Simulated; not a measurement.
# Lu4Se6, PBE: a self-consistent calculation at fixed positions

Program: an electronic-structure code (development build), plane waves with its own PAW datasets. The cell is a known structure type with other elements put in, then strained and with its atoms displaced. It was generated, and needn't be a real material.

## Input

Lengths are in Å, energies in eV and positions fractional. Keys for the starting density, mixing and convergence are left out.

```yaml
crystal:
  lattice:
    - [-0.027706, 7.017801, -0.052059]
    - [6.101967, -3.532961, 0.053144]
    - [3.954413, 0.03316, -6.546911]
  atoms:
    - { symbol: Lu, position: [0.442586, 0.078872, 0.875633] }
    - { symbol: Lu, position: [0.640676, 0.086671, 0.378946] }
    - { symbol: Lu, position: [0.128987, 0.404612, 0.878544] }
    - { symbol: Lu, position: [0.267513, 0.395874, 0.382957] }
    - { symbol: Se, position: [0.084864, 0.977621, 0.01876] }
    - { symbol: Se, position: [0.911065, 0.986379, 0.507487] }
    - { symbol: Se, position: [0.246878, 0.671009, 0.50004] }
    - { symbol: Se, position: [0.432202, 0.684346, 0.993409] }
    - { symbol: Se, position: [0.749318, 0.341345, 0.997439] }
    - { symbol: Se, position: [0.58547, 0.350203, 0.494536] }
kpoints:
  mp_grid: { grid: [3, 4, 3], shift: [0.0, 0.0, 0.0] }
magnetization:
  spin_polarized: false
scf:
  occupations: { method: fermi_dirac }
  lower_state_search: "off"
hamiltonian:
  pseudopotentials: { kind: paw }
  xc: pbe
basis:
  ecutwfc: 420
```

## Result

- Free energy: -91756.1332 eV per cell, -9175.6133 eV per atom (its zero depends on the PAW datasets)
- Energy extrapolated to zero smearing: -91756.1332 eV per cell
- Valence electrons: 196
- k-points at the start of the run: 19
- Spin: not polarised

Electrons near each atom are the smooth valence density's integral over a sphere (radii in Å: Lu 1.40, Se 1.40). The spheres may overlap, only waves up to 11 Å⁻¹ are summed, and the values aren't ionic charges.

| Atom | Electrons |
|---|---|
| Lu 1 | 23.33 |
| Lu 2 | 23.21 |
| Lu 3 | 23.13 |
| Lu 4 | 23.22 |
| Se 5 | 15.27 |
| Se 6 | 15.29 |
| Se 7 | 15.35 |
| Se 8 | 15.34 |
| Se 9 | 15.33 |
| Se 10 | 15.35 |

Long-wave Fourier components of the smooth valence density, as its integral over the cell times exp(-iG·r), in electrons:

| h k l | d, Å | Re | Im |
|---|---|---|---|
| 0 0 1 | 6.564 | -0.82 | 0.11 |
| 1 -1 0 | 5.865 | -23.0 | 24.7 |
| 1 0 0 | 5.787 | -22.3 | -26.9 |
| 0 1 1 | 5.782 | 0.05 | 1.38 |
| 0 1 0 | 5.225 | 2.38 | -41.3 |
| 1 0 1 | 5.167 | 19.4 | -6.26 |
| 1 -1 -1 | 5.133 | -21.0 | -4.91 |
| 1 -1 1 | 3.875 | -1.16 | -21.2 |
| 1 0 -1 | 3.816 | -4.73 | -16.5 |
| 0 1 2 | 3.790 | 40.4 | -0.48 |
| 1 -2 -1 | 3.525 | -0.79 | -74.6 |
| 2 -1 0 | 3.509 | 68.8 | 0.33 |
| 1 1 1 | 3.501 | 0.38 | -75.6 |
| 0 1 -1 | 3.337 | 2.47 | 3.21 |

This state isn't known to be the ground state.
